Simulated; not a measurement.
# Sm5Pr, r2SCAN: a self-consistent calculation at fixed positions

Program: an electronic-structure code (development build), plane waves with its own PAW datasets. The cell is a known structure type with other elements put in, at an estimated volume. It was generated, and needn't be a real material.

## Input

Lengths are in Å, energies in eV and positions fractional. Keys for the starting density, mixing and convergence are left out.

```yaml
crystal:
  lattice:
    - [6.451497, 0.0, 0.0]
    - [-3.225748, 5.587163, 0.0]
    - [0.0, 0.0, 5.410282]
  atoms:
    - { symbol: Sm, position: [0.3333, 0.6667, 0.0] }
    - { symbol: Sm, position: [0.6666, 0.3333, 0.0] }
    - { symbol: Sm, position: [0.5, 0.0, 0.5] }
    - { symbol: Sm, position: [0.5, 0.5, 0.5] }
    - { symbol: Sm, position: [0.0, 0.5, 0.5] }
    - { symbol: Pr, position: [0.0, 0.0, 0.0] }
kpoints:
  mp_grid: { grid: [3, 3, 4], shift: [0.0, 0.0, 0.5] }
magnetization:
  spin_polarized: false
scf:
  occupations: { method: cold, width: 0.0239 }
hamiltonian:
  pseudopotentials: { kind: paw }
  xc: r2scan
basis:
  ecutwfc: 500
```

## Result

- Free energy: -48210.1995 eV per cell, -8035.0332 eV per atom (its zero depends on the PAW datasets)
- Energy extrapolated to zero smearing: -48210.2001 eV per cell
- Valence electrons: 93
- k-points at the start of the run: 18 (the crystal's symmetry wasn't imposed)
- Spin: not polarised

Electrons near each atom are the smooth valence density's integral over a sphere (radii in Å: Sm 1.40, Pr 1.40). The spheres may overlap, only waves up to 11 Å⁻¹ are summed, and the values aren't ionic charges.

| Atom | Electrons |
|---|---|
| Sm 1 | 13.86 |
| Sm 2 | 13.86 |
| Sm 3 | 13.89 |
| Sm 4 | 13.89 |
| Sm 5 | 13.89 |
| Pr 6 | 10.30 |

Long-wave Fourier components of the smooth valence density, as its integral over the cell times exp(-iG·r), in electrons:

| h k l | d, Å | Re | Im |
|---|---|---|---|
| 0 1 0 | 5.587 | -16.2 | 0.00 |
| 1 0 0 | 5.587 | -16.2 | 0.00 |
| 1 -1 0 | 5.587 | -16.2 | 0.00 |
| 0 0 1 | 5.410 | -3.20 | 0.00 |
| 0 1 1 | 3.887 | 7.53 | 0.00 |
| 0 1 -1 | 3.887 | 7.53 | 0.00 |
| 1 0 1 | 3.887 | 7.52 | 0.00 |
| 1 0 -1 | 3.887 | 7.52 | 0.00 |
| 1 -1 1 | 3.887 | 7.52 | 0.00 |
| 1 -1 -1 | 3.887 | 7.52 | 0.00 |
| 1 1 0 | 3.226 | 15.5 | 0.01 |
| 1 -2 0 | 3.226 | 15.5 | 0.01 |
| 2 -1 0 | 3.226 | 15.5 | 0.01 |
| 0 2 0 | 2.794 | 21.0 | 0.00 |

This state isn't known to be the ground state.
